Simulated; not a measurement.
# F24Co4Sn4, r2SCAN: a self-consistent calculation at fixed positions

Program: an electronic-structure code (development build), plane waves with its own PAW datasets. The cell is a slab in vacuum. It was generated, and needn't be a real material.

## Input

Lengths are in Å, energies in eV and positions fractional. Keys for the starting density, mixing and convergence are left out.

```yaml
crystal:
  lattice:
    - [5.216615, 0.0, 0.0]
    - [-2.570362, 4.978983, 0.0]
    - [0.0, 0.0, 24.865762]
  atoms:
    - { symbol: F, position: [0.844607, 0.21455, 0.014644] }
    - { symbol: F, position: [0.165181, 0.888677, 0.181896] }
    - { symbol: F, position: [0.576158, 0.575995, 0.35578] }
    - { symbol: F, position: [0.8541, 0.271282, 0.515784] }
    - { symbol: F, position: [0.703009, 0.03683, 0.122646] }
    - { symbol: F, position: [0.0278, 0.749281, 0.283408] }
    - { symbol: F, position: [0.356181, 0.404085, 0.455012] }
    - { symbol: F, position: [0.660371, 0.059255, 0.617375] }
    - { symbol: F, position: [0.193485, 0.131077, 0.079443] }
    - { symbol: F, position: [0.514256, 0.781726, 0.241425] }
    - { symbol: F, position: [0.890891, 0.468027, 0.423809] }
    - { symbol: F, position: [0.164143, 0.127496, 0.581315] }
    - { symbol: F, position: [0.264007, 0.659475, 0.033674] }
    - { symbol: F, position: [0.614096, 0.347117, 0.214243] }
    - { symbol: F, position: [0.004506, 0.038722, 0.371972] }
    - { symbol: F, position: [0.24467, 0.658672, 0.549926] }
    - { symbol: F, position: [0.829298, 0.549316, 0.112275] }
    - { symbol: F, position: [0.110324, 0.231912, 0.279015] }
    - { symbol: F, position: [0.511421, 0.876749, 0.442987] }
    - { symbol: F, position: [0.80216, 0.608663, 0.617572] }
    - { symbol: F, position: [0.244375, 0.43365, 0.148248] }
    - { symbol: F, position: [0.612452, 0.163299, 0.31325] }
    - { symbol: F, position: [0.987066, 0.866129, 0.4865] }
    - { symbol: F, position: [0.304015, 0.488734, 0.644008] }
    - { symbol: Co, position: [0.554359, 0.4607, 0.038625] }
    - { symbol: Co, position: [0.868691, 0.107649, 0.193871] }
    - { symbol: Co, position: [0.21464, 0.799594, 0.360841] }
    - { symbol: Co, position: [0.555816, 0.528477, 0.524581] }
    - { symbol: Sn, position: [0.213508, 0.830937, 0.114403] }
    - { symbol: Sn, position: [0.550709, 0.443176, 0.281576] }
    - { symbol: Sn, position: [0.868692, 0.162937, 0.445931] }
    - { symbol: Sn, position: [0.260244, 0.860412, 0.620844] }
kpoints:
  mp_grid: { grid: [4, 4, 1], shift: [0.5, 0.5, 0.0] }
magnetization:
  spin_polarized: false
scf:
  occupations: { method: fermi_dirac }
  lower_state_search: "off"
hamiltonian:
  pseudopotentials: { kind: paw }
  xc: r2scan
basis:
  ecutwfc: 500
```

## Result

- Free energy: -64097.4468 eV per cell, -2003.0452 eV per atom (its zero depends on the PAW datasets)
- Energy extrapolated to zero smearing: -64097.0395 eV per cell
- Valence electrons: 292
- k-points at the start of the run: 8
- Spin: not polarised

Electrons near each atom are the smooth valence density's integral over a sphere (radii in Å: F 0.96, Co 1.39, Sn 1.40). The spheres may overlap, only waves up to 11 Å⁻¹ are summed, and the values aren't ionic charges.

| Atom | Electrons |
|---|---|
| F 1 | 6.55 |
| F 2 | 6.84 |
| F 3 | 6.71 |
| F 4 | 6.78 |
| F 5 | 6.67 |
| F 6 | 6.66 |
| F 7 | 6.68 |
| F 8 | 6.72 |
| F 9 | 6.73 |
| F 10 | 6.66 |
| F 11 | 6.85 |
| F 12 | 6.66 |
| F 13 | 6.62 |
| F 14 | 6.79 |
| F 15 | 6.68 |
| F 16 | 6.70 |
| F 17 | 6.76 |
| F 18 | 6.69 |
| F 19 | 6.79 |
| F 20 | 6.62 |
| F 21 | 6.64 |
| F 22 | 6.75 |
| F 23 | 6.64 |
| F 24 | 6.61 |
| Co 25 | 15.55 |
| Co 26 | 15.84 |
| Co 27 | 15.65 |
| Co 28 | 15.66 |
| Sn 29 | 12.89 |
| Sn 30 | 12.76 |
| Sn 31 | 13.31 |
| Sn 32 | 12.30 |

Long-wave Fourier components of the smooth valence density, as the integral over the cell of the density times exp(-iG·r), in electrons:

| h k l | d, Å | Re | Im |
|---|---|---|---|
| 0 0 1 | 24.866 | -56.7 | -106 |
| 0 0 2 | 12.433 | 32.0 | -52.4 |
| 0 0 3 | 8.289 | -1.00 | -1.45 |
| 0 0 4 | 6.216 | -13.1 | -24.9 |
| 0 1 0 | 4.979 | -9.66 | 1.74 |
| 0 0 5 | 4.973 | 10.7 | -23.1 |
| 0 1 1 | 4.882 | -6.84 | -20.1 |
| 0 1 -1 | 4.882 | 7.05 | -4.31 |
| 1 0 0 | 4.635 | -4.41 | -5.24 |
| 0 1 2 | 4.622 | -21.4 | -2.06 |
| 0 1 -2 | 4.622 | -23.2 | -1.24 |
| 1 -1 0 | 4.606 | 1.58 | -2.05 |
| 1 0 1 | 4.557 | 5.34 | -4.81 |
| 1 0 -1 | 4.557 | -8.82 | 6.81 |

This state isn't known to be the ground state. Spin polarisation was switched off, and a magnetic state may lie much lower.
